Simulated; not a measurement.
# NiGeOs, PBE: a self-consistent calculation at fixed positions

Program: an electronic-structure code (development build), plane waves with its own PAW datasets. The cell is a known structure type with other elements put in, then strained and with its atoms displaced. It was generated, and needn't be a real material.

## Input

Lengths are in Å, energies in eV and positions fractional. Keys for the starting density, mixing and convergence are left out.

```yaml
crystal:
  lattice:
    - [0.163423, 2.657533, 2.845422]
    - [2.899347, 0.123433, 2.885412]
    - [2.986514, 2.78469, 0.036266]
  atoms:
    - { symbol: Ni, position: [0.509033, 0.493407, 0.505215] }
    - { symbol: Ge, position: [0.249297, 0.240055, 0.251426] }
    - { symbol: Os, position: [0.997587, 0.001629, 0.007028] }
kpoints:
  mp_grid: { grid: [6, 6, 6], shift: [0.5, 0.0, 0.0] }
magnetization:
  spin_polarized: false
scf:
  occupations: { method: fermi_dirac }
  lower_state_search: "off"
hamiltonian:
  pseudopotentials: { kind: paw }
  xc: pbe
basis:
  ecutwfc: 420
```

## Result

- Free energy: -21518.2780 eV per cell, -7172.7593 eV per atom (its zero depends on the PAW datasets)
- Energy extrapolated to zero smearing: -21518.2421 eV per cell
- Valence electrons: 48
- k-points at the start of the run: 108
- Spin: not polarised

Electrons near each atom are the smooth valence density's integral over a sphere (radii in Å: Ni 1.38, Ge 1.40, Os 1.40). The spheres may overlap, only waves up to 11 Å⁻¹ are summed, and the values aren't ionic charges.

| Atom | Electrons |
|---|---|
| Ni 1 | 17.90 |
| Ge 2 | 13.92 |
| Os 3 | 15.01 |

Long-wave Fourier components of the smooth valence density, as its integral over the cell times exp(-iG·r), in electrons:

| h k l | d, Å | Re | Im |
|---|---|---|---|
| 1 1 1 | 3.338 | -4.80 | 10.5 |
| 0 0 1 | 3.286 | -4.35 | -10.1 |
| 0 1 0 | 3.142 | -3.75 | -10.6 |
| 1 0 0 | 3.086 | -4.37 | -8.85 |
| 0 1 1 | 2.851 | 12.5 | -0.87 |
| 1 1 0 | 2.846 | 12.5 | -0.77 |
| 1 0 1 | 2.651 | 11.6 | -1.32 |
| 1 2 1 | 2.042 | 23.3 | 0.55 |
| 1 1 2 | 2.036 | 23.3 | -0.94 |
| 1 0 -1 | 1.988 | 22.7 | 0.13 |
| 0 1 -1 | 1.943 | 22.1 | 1.42 |
| 2 1 1 | 1.937 | 22.0 | -0.76 |
| 1 -1 0 | 1.859 | 21.0 | -1.26 |
| 1 2 2 | 1.767 | -4.69 | -6.45 |

This state isn't known to be the ground state.
